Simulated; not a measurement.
# K2MnSe2O6, PBE: a self-consistent calculation at fixed positions

Program: an electronic-structure code (development build), plane waves with its own PAW datasets. The cell is disordered. It was generated, and needn't be a real material.

## Input

Lengths are in Å, energies in eV and positions fractional. Keys for the starting density, mixing and convergence are left out.

```yaml
crystal:
  lattice:
    - [5.780118, 0.944353, -1.311022]
    - [-0.075049, 6.493011, 0.811912]
    - [-0.620974, 0.0815, 5.357016]
  atoms:
    - { symbol: K, position: [0.003397, 0.429346, 0.953681] }
    - { symbol: K, position: [0.57443, 0.547002, 0.283169] }
    - { symbol: Mn, position: [0.251997, 0.760489, 0.655565] }
    - { symbol: Se, position: [0.069171, 0.198525, 0.514766] }
    - { symbol: Se, position: [0.778753, 0.94349, 0.418192] }
    - { symbol: O, position: [0.73674, 0.150298, 0.700879] }
    - { symbol: O, position: [0.447747, 0.080805, 0.490094] }
    - { symbol: O, position: [0.658277, 0.791684, 0.74233] }
    - { symbol: O, position: [0.519852, 0.27618, 0.84462] }
    - { symbol: O, position: [0.977274, 0.824876, 0.10299] }
    - { symbol: O, position: [0.357725, 0.05164, 0.897238] }
kpoints:
  mp_grid: { grid: [3, 3, 4], shift: [0.0, 0.5, 0.0] }
magnetization:
  spin_polarized: false
scf:
  occupations: { method: fermi_dirac }
  lower_state_search: "off"
hamiltonian:
  pseudopotentials: { kind: paw }
  xc: pbe
basis:
  ecutwfc: 420
```

## Result

- Free energy: -21294.5151 eV per cell, -1935.8650 eV per atom (its zero depends on the PAW datasets)
- Energy extrapolated to zero smearing: -21294.2436 eV per cell
- Valence electrons: 101
- k-points at the start of the run: 19
- Spin: not polarised

Electrons near each atom are the smooth valence density's integral over a sphere (radii in Å: K 1.40, Mn 1.40, Se 1.40, O 0.95). The spheres may overlap, only waves up to 11 Å⁻¹ are summed, and the values aren't ionic charges.

| Atom | Electrons |
|---|---|
| K 1 | 7.88 |
| K 2 | 7.84 |
| Mn 3 | 13.77 |
| Se 4 | 14.79 |
| Se 5 | 14.73 |
| O 6 | 5.31 |
| O 7 | 5.31 |
| O 8 | 5.34 |
| O 9 | 5.26 |
| O 10 | 5.26 |
| O 11 | 5.29 |

Long-wave Fourier components of the smooth valence density, as its integral over the cell times exp(-iG·r), in electrons:

| h k l | d, Å | Re | Im |
|---|---|---|---|
| 0 1 0 | 6.380 | 21.6 | -0.28 |
| 1 0 0 | 5.588 | 3.83 | 3.35 |
| 0 0 1 | 5.007 | -22.7 | 15.0 |
| 1 1 0 | 4.622 | -0.01 | 1.42 |
| 1 0 -1 | 4.610 | -15.3 | 3.05 |
| 0 1 1 | 4.361 | -16.8 | 5.61 |
| 1 -1 0 | 3.881 | 0.92 | 9.28 |
| 1 -1 -1 | 3.792 | -9.25 | 0.37 |
| 1 1 -1 | 3.684 | -10.3 | 1.62 |
| 0 1 -1 | 3.620 | -20.2 | -2.24 |
| 1 0 1 | 3.215 | 8.49 | -6.20 |
| 0 2 0 | 3.190 | -9.80 | -0.15 |
| 1 1 1 | 3.167 | -2.61 | 4.65 |
| 1 2 0 | 3.006 | -15.9 | 22.8 |

This state isn't known to be the ground state.
